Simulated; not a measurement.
# MgAlF5, r2SCAN: a self-consistent calculation at fixed positions

Program: an electronic-structure code (development build), plane waves with its own PAW datasets. The cell matches entry 9017774 of the Crystallography Open Database, at 1.045 times its volume per atom.

## Input

Lengths are in Å, energies in eV and positions fractional. Keys for the starting density, mixing and convergence are left out.

```yaml
crystal:
  lattice:
    - [0.0, 0.0, 3.595497]
    - [3.687845, -3.106862, 1.797748]
    - [3.687845, 3.106862, -1.797748]
  atoms:
    - { symbol: Mg, position: [0.0, 0.0, 0.0] }
    - { symbol: Al, position: [0.0, 0.5, 0.5] }
    - { symbol: F, position: [0.0, 0.74, 0.74] }
    - { symbol: F, position: [0.0, 0.26, 0.26] }
    - { symbol: F, position: [0.5, 0.5, 0.5] }
    - { symbol: F, position: [0.71, 0.79, 0.21] }
    - { symbol: F, position: [0.29, 0.21, 0.79] }
kpoints:
  mp_grid: { grid: [6, 4, 4], shift: [0.5, 0.5, 0.5] }
magnetization:
  spin_polarized: false
scf:
  occupations: { method: fermi_dirac }
  lower_state_search: "off"
hamiltonian:
  pseudopotentials: { kind: paw }
  xc: r2scan
basis:
  ecutwfc: 500
```

## Result

- Free energy: -6527.6744 eV per cell, -932.5249 eV per atom (its zero depends on the PAW datasets)
- Energy extrapolated to zero smearing: -6527.6744 eV per cell
- Valence electrons: 48
- k-points at the start of the run: 30
- Spin: not polarised

Electrons near each atom are the smooth valence density's integral over a sphere (radii in Å: Mg 1.40, Al 1.40, F 0.96). The spheres may overlap, only waves up to 11 Å⁻¹ are summed, and the values aren't ionic charges.

| Atom | Electrons |
|---|---|
| Mg 1 | 9.31 |
| Al 2 | 4.92 |
| F 3 | 6.83 |
| F 4 | 6.83 |
| F 5 | 6.86 |
| F 6 | 6.81 |
| F 7 | 6.81 |

Long-wave Fourier components of the smooth valence density, as its integral over the cell times exp(-iG·r), in electrons:

| h k l | d, Å | Re | Im |
|---|---|---|---|
| 0 0 1 | 4.752 | 2.89 | 0.00 |
| 0 1 0 | 4.752 | 2.89 | 0.00 |
| 0 1 1 | 3.688 | 14.3 | 0.00 |
| 1 0 -1 | 3.232 | 0.22 | 0.00 |
| 1 1 0 | 3.232 | 0.22 | 0.00 |
| 1 1 -1 | 3.112 | 10.4 | 0.00 |
| 1 0 0 | 3.112 | 10.4 | 0.00 |
| 0 1 -1 | 3.107 | 14.6 | 0.00 |
| 1 0 -2 | 2.378 | -10.1 | 0.00 |
| 1 1 1 | 2.378 | -10.1 | 0.00 |
| 1 2 0 | 2.378 | -10.1 | 0.00 |
| 1 -1 -1 | 2.378 | -10.1 | 0.00 |
| 0 0 2 | 2.376 | -6.56 | 0.00 |
| 0 2 0 | 2.376 | -6.56 | 0.00 |

This state isn't known to be the ground state.
